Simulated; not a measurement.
# La6SiGa7Se2, a composed functional: a self-consistent calculation at fixed positions

Program: an electronic-structure code (development build), plane waves with its own PAW datasets. The cell is a crystal's, with a point defect. It was generated, and needn't be a real material.

## Input

Lengths are in Å, energies in eV and positions fractional. Keys for the starting density, mixing and convergence are left out.

```yaml
crystal:
  lattice:
    - [-4.020869, 3.759188, 5.58809]
    - [4.244869, -4.376385, 6.194798]
    - [4.050242, 4.405758, -6.03324]
  atoms:
    - { symbol: La, position: [0.24724, 0.24775, 0.996681] }
    - { symbol: La, position: [0.754925, 0.753917, 0.998777] }
    - { symbol: La, position: [0.667294, 0.835385, 0.502418] }
    - { symbol: La, position: [0.846067, 0.343041, 0.178742] }
    - { symbol: La, position: [0.341936, 0.158046, 0.501957] }
    - { symbol: La, position: [0.175255, 0.659209, 0.826881] }
    - { symbol: Si, position: [0.335062, 0.558985, 0.498855] }
    - { symbol: Ga, position: [0.569102, 0.061724, 0.22036] }
    - { symbol: Ga, position: [0.063596, 0.854719, 0.513168] }
    - { symbol: Ga, position: [0.84192, 0.347299, 0.791545] }
    - { symbol: Ga, position: [0.165633, 0.66341, 0.227905] }
    - { symbol: Ga, position: [0.941732, 0.160803, 0.504959] }
    - { symbol: Ga, position: [0.443537, 0.94999, 0.782426] }
    - { symbol: Ga, position: [0.648821, 0.440497, 0.490262] }
    - { symbol: Se, position: [0.004124, 0.003585, 0.003261] }
    - { symbol: Se, position: [0.498832, 0.506587, 4.1e-05] }
kpoints:
  mp_grid: { grid: [3, 3, 3], shift: [0.5, 0.5, 0.0] }
magnetization:
  spin_polarized: false
scf:
  occupations: { method: methfessel_paxton, width: 0.0124 }
  lower_state_search: "off"
hamiltonian:
  pseudopotentials: { kind: paw }
  xc: { exchange: { rpbe: 0.14, pbe: 0.86 }, correlation: lda }
total_charge: -1
basis:
  ecutwfc: 420
```

## Result

- Free energy: -76296.1027 eV per cell, -4768.5064 eV per atom (its zero depends on the PAW datasets)
- Energy extrapolated to zero smearing: -76296.1026 eV per cell
- Valence electrons: 194
- k-points at the start of the run: 14
- Spin: not polarised

Electrons near each atom are the smooth valence density's integral over a sphere (radii in Å: La 1.40, Si 1.40, Ga 1.40, Se 1.40). The spheres may overlap, only waves up to 11 Å⁻¹ are summed, and the values aren't ionic charges.

| Atom | Electrons |
|---|---|
| La 1 | 8.37 |
| La 2 | 8.34 |
| La 3 | 8.25 |
| La 4 | 8.25 |
| La 5 | 8.24 |
| La 6 | 8.24 |
| Si 7 | 3.29 |
| Ga 8 | 12.16 |
| Ga 9 | 12.19 |
| Ga 10 | 12.11 |
| Ga 11 | 12.13 |
| Ga 12 | 12.18 |
| Ga 13 | 12.14 |
| Ga 14 | 12.09 |
| Se 15 | 15.29 |
| Se 16 | 15.26 |

Long-wave Fourier components of the smooth valence density, as its integral over the cell times exp(-iG·r), in electrons:

| h k l | d, Å | Re | Im |
|---|---|---|---|
| 0 1 -1 | 7.043 | -8.89 | 1.78 |
| 0 1 0 | 6.897 | 9.06 | -3.76 |
| 1 0 -1 | 6.648 | -5.10 | -6.86 |
| 1 0 0 | 6.370 | 4.21 | 6.29 |
| 1 1 -1 | 5.862 | -23.8 | 5.06 |
| 0 0 1 | 5.835 | 7.22 | 0.32 |
| 1 -1 0 | 5.775 | -2.00 | -7.12 |
| 0 2 -1 | 4.344 | 38.4 | -7.64 |
| 1 1 -2 | 4.241 | 26.9 | -6.65 |
| 1 -1 -1 | 4.145 | 10.1 | 8.54 |
| 1 -1 1 | 4.065 | 11.7 | 9.58 |
| 1 1 0 | 4.037 | 28.3 | -6.03 |
| 2 0 -1 | 3.917 | 30.0 | 7.90 |
| 1 2 -2 | 3.679 | 8.50 | 3.09 |

This state isn't known to be the ground state.
